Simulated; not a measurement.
# Cu2Al2Br8As, PBE: a self-consistent calculation at fixed positions

Program: an electronic-structure code (development build), plane waves with its own PAW datasets. The cell is a crystal's, with a point defect. It was generated, and needn't be a real material.

## Input

Lengths are in Å, energies in eV and positions fractional. Keys for the starting density, mixing and convergence are left out.

```yaml
crystal:
  lattice:
    - [5.972634, 0.000444, -7.8e-05]
    - [0.000444, 5.970646, 0.000223]
    - [-0.000144, 0.000413, 11.048956]
  atoms:
    - { symbol: Cu, position: [0.518274, 0.473631, 0.503017] }
    - { symbol: Cu, position: [0.511912, 0.497697, 0.999614] }
    - { symbol: Al, position: [0.535716, 0.992821, 0.260772] }
    - { symbol: Al, position: [0.996662, 0.501622, 0.744164] }
    - { symbol: Br, position: [0.74909, 0.244568, 0.367973] }
    - { symbol: Br, position: [0.231059, 0.239358, 0.630477] }
    - { symbol: Br, position: [0.284333, 0.746997, 0.363006] }
    - { symbol: Br, position: [0.775152, 0.760593, 0.631587] }
    - { symbol: Br, position: [0.742384, 0.77222, 0.128809] }
    - { symbol: Br, position: [0.209289, 0.745514, 0.877793] }
    - { symbol: Br, position: [0.27577, 0.217885, 0.118147] }
    - { symbol: Br, position: [0.76325, 0.260665, 0.868392] }
    - { symbol: As, position: [0.153552, 0.789444, 0.140993] }
kpoints:
  mp_grid: { grid: [3, 3, 2], shift: [0.5, 0.5, 0.0] }
magnetization:
  spin_polarized: false
scf:
  occupations: { method: fermi_dirac }
  lower_state_search: "off"
hamiltonian:
  pseudopotentials: { kind: paw }
  xc: pbe
basis:
  ecutwfc: 420
```

## Result

- Free energy: -41451.6243 eV per cell, -3188.5865 eV per atom (its zero depends on the PAW datasets)
- Energy extrapolated to zero smearing: -41451.5421 eV per cell
- Valence electrons: 115
- k-points at the start of the run: 10
- Spin: not polarised

Electrons near each atom are the smooth valence density's integral over a sphere (radii in Å: Cu 1.40, Al 1.40, Br 1.40, As 1.40). The spheres may overlap, only waves up to 11 Å⁻¹ are summed, and the values aren't ionic charges.

| Atom | Electrons |
|---|---|
| Cu 1 | 18.24 |
| Cu 2 | 18.27 |
| Al 3 | 2.27 |
| Al 4 | 2.08 |
| Br 5 | 6.14 |
| Br 6 | 6.07 |
| Br 7 | 6.14 |
| Br 8 | 6.07 |
| Br 9 | 6.21 |
| Br 10 | 6.08 |
| Br 11 | 6.08 |
| Br 12 | 6.10 |
| As 13 | 13.93 |

Long-wave Fourier components of the smooth valence density, as its integral over the cell times exp(-iG·r), in electrons:

| h k l | d, Å | Re | Im |
|---|---|---|---|
| 0 0 1 | 11.049 | 9.80 | -10.7 |
| 1 0 0 | 5.973 | -26.3 | -7.00 |
| 0 1 0 | 5.971 | -29.4 | 9.87 |
| 0 0 2 | 5.524 | 26.5 | -13.4 |
| 1 0 -1 | 5.254 | 12.8 | -8.93 |
| 1 0 1 | 5.254 | -3.23 | -6.93 |
| 0 1 1 | 5.253 | 12.3 | 3.54 |
| 0 1 -1 | 5.253 | -8.23 | 17.7 |
| 1 1 0 | 4.223 | 41.7 | 4.48 |
| 1 -1 0 | 4.222 | 21.9 | -15.4 |
| 1 0 -2 | 4.056 | -23.7 | 9.86 |
| 1 0 2 | 4.056 | -43.2 | -2.11 |
| 0 1 2 | 4.055 | -21.6 | -10.0 |
| 0 1 -2 | 4.055 | -44.0 | -1.25 |

This state isn't known to be the ground state.
